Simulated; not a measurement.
# RuRb2Br6, LDA +U with spin-orbit coupling: a self-consistent calculation at fixed positions

Program: an electronic-structure code (development build), plane waves with its own PAW datasets. The cell is a known structure type with other elements put in, at an estimated volume. It was generated, and needn't be a real material.

## Input

Lengths are in Å, energies in eV and positions fractional. Keys for the starting density, mixing and convergence are left out.

```yaml
crystal:
  lattice:
    - [0.0, 5.40166081, 5.40166081]
    - [5.40166081, 0.0, 5.40166081]
    - [5.40166081, 5.40166081, 0.0]
  atoms:
    - { symbol: Ru, position: [0.0, 0.0, 0.0] }
    - { symbol: Rb, position: [0.25, 0.25, 0.25] }
    - { symbol: Rb, position: [0.75, 0.75, 0.75] }
    - { symbol: Br, position: [0.769207868, 0.230792132, 0.230792132] }
    - { symbol: Br, position: [0.230792132, 0.769207868, 0.769207868] }
    - { symbol: Br, position: [0.230792132, 0.769207868, 0.230792132] }
    - { symbol: Br, position: [0.769207868, 0.230792132, 0.769207868] }
    - { symbol: Br, position: [0.230792132, 0.230792132, 0.769207868] }
    - { symbol: Br, position: [0.769207868, 0.769207868, 0.230792132] }
kpoints:
  mp_grid: { grid: [3, 3, 3], shift: [0.0, 0.0, 0.0] }
magnetization:
  noncollinear: true
  spin_orbit: true
scf:
  occupations: { method: gaussian, width: 0.0117 }
hamiltonian:
  pseudopotentials: { kind: paw_fr }
  xc: lda
  hubbard:
    projectors: all-electron-ortho-atomic
    sites: [{ species: Ru, l: d, u_eff: 2.02 }]
    double_counting: amf
basis:
  ecutwfc: 420
```

## Result

- Free energy: -28276.0803 eV per cell, -3141.7867 eV per atom (its zero depends on the PAW datasets)
- Energy extrapolated to zero smearing: -28276.0803 eV per cell
- Valence electrons: 76
- k-points at the start of the run: 4
- Spin: spinor wavefunctions, with every site's spin moment under 0.01 μB

Electrons near each atom are the smooth valence density's integral over a sphere (radii in Å: Ru 1.40, Rb 1.40, Br 1.40). The spheres may overlap, only waves up to 11 Å⁻¹ are summed, and the values aren't ionic charges.

| Atom | Electrons |
|---|---|
| Ru 1 | 14.99 |
| Rb 2 | 7.41 |
| Rb 3 | 7.41 |
| Br 4 | 6.05 |
| Br 5 | 6.05 |
| Br 6 | 6.05 |
| Br 7 | 6.05 |
| Br 8 | 6.05 |
| Br 9 | 6.05 |

Eigenvalues of the Hubbard occupation matrices (spin and orbital together):

- Ru 1 4d: 0.35 0.35 0.53 0.53 0.53 0.53 0.99 0.99 0.99 0.99

Long-wave Fourier components of the smooth valence density, as its integral over the cell times exp(-iG·r), in electrons:

| h k l | d, Å | Re | Im |
|---|---|---|---|
| 0 0 1 | 6.237 | 18.1 | 0.00 |
| 0 1 0 | 6.237 | 18.1 | 0.00 |
| 1 0 0 | 6.237 | 18.1 | 0.00 |
| 1 1 1 | 6.237 | 18.1 | 0.00 |
| 0 1 1 | 5.402 | 10.9 | 0.00 |
| 1 0 1 | 5.402 | 10.9 | 0.00 |
| 1 1 0 | 5.402 | 10.9 | 0.00 |
| 0 1 -1 | 3.820 | 14.3 | 0.00 |
| 1 0 -1 | 3.820 | 14.3 | 0.00 |
| 1 1 2 | 3.820 | 14.3 | 0.00 |
| 1 2 1 | 3.820 | 14.3 | 0.00 |
| 1 -1 0 | 3.820 | 14.3 | 0.00 |
| 2 1 1 | 3.820 | 14.3 | 0.00 |
| 0 1 2 | 3.257 | 9.41 | 0.00 |

A later search on this cell and these settings reached a lower state, so the state above isn't the ground state.
